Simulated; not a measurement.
# Mn4C4O12, PBE +U: a self-consistent calculation at fixed positions

Program: an electronic-structure code (development build), plane waves with its own PAW datasets. The cell matches entry 9007690 of the Crystallography Open Database, at 0.991 times its volume per atom.

## Input

Lengths are in Å, energies in eV and positions fractional. Keys for the starting density, mixing and convergence are left out.

```yaml
crystal:
  lattice:
    - [2.37853917, -1.37325248, 10.39206292]
    - [-2.37853917, 1.37325248, 5.19603146]
    - [2.37853917, 4.11975744, 0.0]
  atoms:
    - { symbol: Mn, position: [0.0, 0.0, 0.0] }
    - { symbol: Mn, position: [0.5, 0.0, 0.5] }
    - { symbol: Mn, position: [0.0, 0.5, 0.5] }
    - { symbol: Mn, position: [0.5, 0.5, 0.0] }
    - { symbol: C, position: [0.25, 0.25, 0.0] }
    - { symbol: C, position: [0.75, 0.25, 0.5] }
    - { symbol: C, position: [0.25, 0.75, 0.5] }
    - { symbol: C, position: [0.75, 0.75, 0.0] }
    - { symbol: O, position: [0.384875, 0.98025, 0.134875] }
    - { symbol: O, position: [0.884875, 0.98025, 0.634875] }
    - { symbol: O, position: [0.115125, 0.51975, 0.134875] }
    - { symbol: O, position: [0.615125, 0.51975, 0.634875] }
    - { symbol: O, position: [0.25, 0.25, 0.73025] }
    - { symbol: O, position: [0.75, 0.25, 0.23025] }
    - { symbol: O, position: [0.115125, 0.01975, 0.365125] }
    - { symbol: O, position: [0.615125, 0.01975, 0.865125] }
    - { symbol: O, position: [0.384875, 0.48025, 0.365125] }
    - { symbol: O, position: [0.884875, 0.48025, 0.865125] }
    - { symbol: O, position: [0.25, 0.75, 0.76975] }
    - { symbol: O, position: [0.75, 0.75, 0.26975] }
kpoints:
  mp_grid: { grid: [3, 5, 4], shift: [0.0, 0.0, 0.0] }
magnetization:
  spin_polarized: true
scf:
  occupations: { method: methfessel_paxton, width: 0.226 }
hamiltonian:
  pseudopotentials: { kind: paw }
  xc: pbe
  hubbard:
    projectors: all-electron-ortho-atomic
    sites: [{ species: Mn, l: d, u_eff: 2.08 }]
basis:
  ecutwfc: 420
```

## Result

- Free energy: -23405.7796 eV per cell, -1170.2890 eV per atom (its zero depends on the PAW datasets)
- Energy extrapolated to zero smearing: -23405.7796 eV per cell
- Valence electrons: 148
- k-points at the start of the run: 31 (the crystal's symmetry wasn't imposed)
- Spin: collinear
- Total spin moment of the cell: about 0.0 μB

Electrons near each atom are the smooth valence density's integral over a sphere (radii in Å: Mn 1.40, C 1.06, O 0.95). The spheres may overlap, only waves up to 11 Å⁻¹ are summed, and the values aren't ionic charges. The spin moments are the program's own, from other spheres that don't overlap.

| Atom | Electrons | Spin moment, μB |
|---|---|---|
| Mn 1 | 14.06 | -4.23 |
| Mn 2 | 14.06 | -4.23 |
| Mn 3 | 14.06 | 4.23 |
| Mn 4 | 14.06 | 4.23 |
| C 5 | 6.01 | 0.00 |
| C 6 | 6.01 | 0.00 |
| C 7 | 6.01 | 0.00 |
| C 8 | 6.01 | 0.00 |
| O 9 | 5.99 | 0.00 |
| O 10 | 5.99 | 0.00 |
| O 11 | 5.99 | 0.00 |
| O 12 | 5.99 | 0.00 |
| O 13 | 5.99 | 0.00 |
| O 14 | 5.99 | 0.00 |
| O 15 | 5.99 | 0.00 |
| O 16 | 5.99 | 0.00 |
| O 17 | 5.99 | 0.00 |
| O 18 | 5.99 | 0.00 |
| O 19 | 5.99 | 0.00 |
| O 20 | 5.99 | 0.00 |

Long-wave Fourier components of the smooth valence density, as its integral over the cell times exp(-iG·r), in electrons:

| h k l | d, Å | Re | Im |
|---|---|---|---|
| 1 1 1 | 3.642 | 20.9 | 0.00 |
| 1 1 -1 | 3.642 | 20.9 | 0.00 |
| 2 0 0 | 3.642 | 20.9 | 0.00 |
| 3 1 -1 | 2.831 | 60.2 | 0.00 |
| 2 2 0 | 2.831 | 60.2 | 0.00 |
| 3 1 1 | 2.831 | 60.2 | 0.00 |
| 4 2 0 | 2.598 | -17.6 | 0.00 |
| 0 0 2 | 2.378 | 23.1 | 0.00 |
| 1 -1 -1 | 2.378 | 23.1 | 0.00 |
| 1 -1 1 | 2.378 | 23.1 | 0.00 |
| 1 2 1 | 2.163 | -30.0 | 0.00 |
| 2 1 -2 | 2.163 | -30.0 | 0.00 |
| 2 1 2 | 2.163 | 30.0 | 0.00 |
| 3 0 -1 | 2.163 | 30.0 | 0.00 |

This state isn't known to be the ground state.
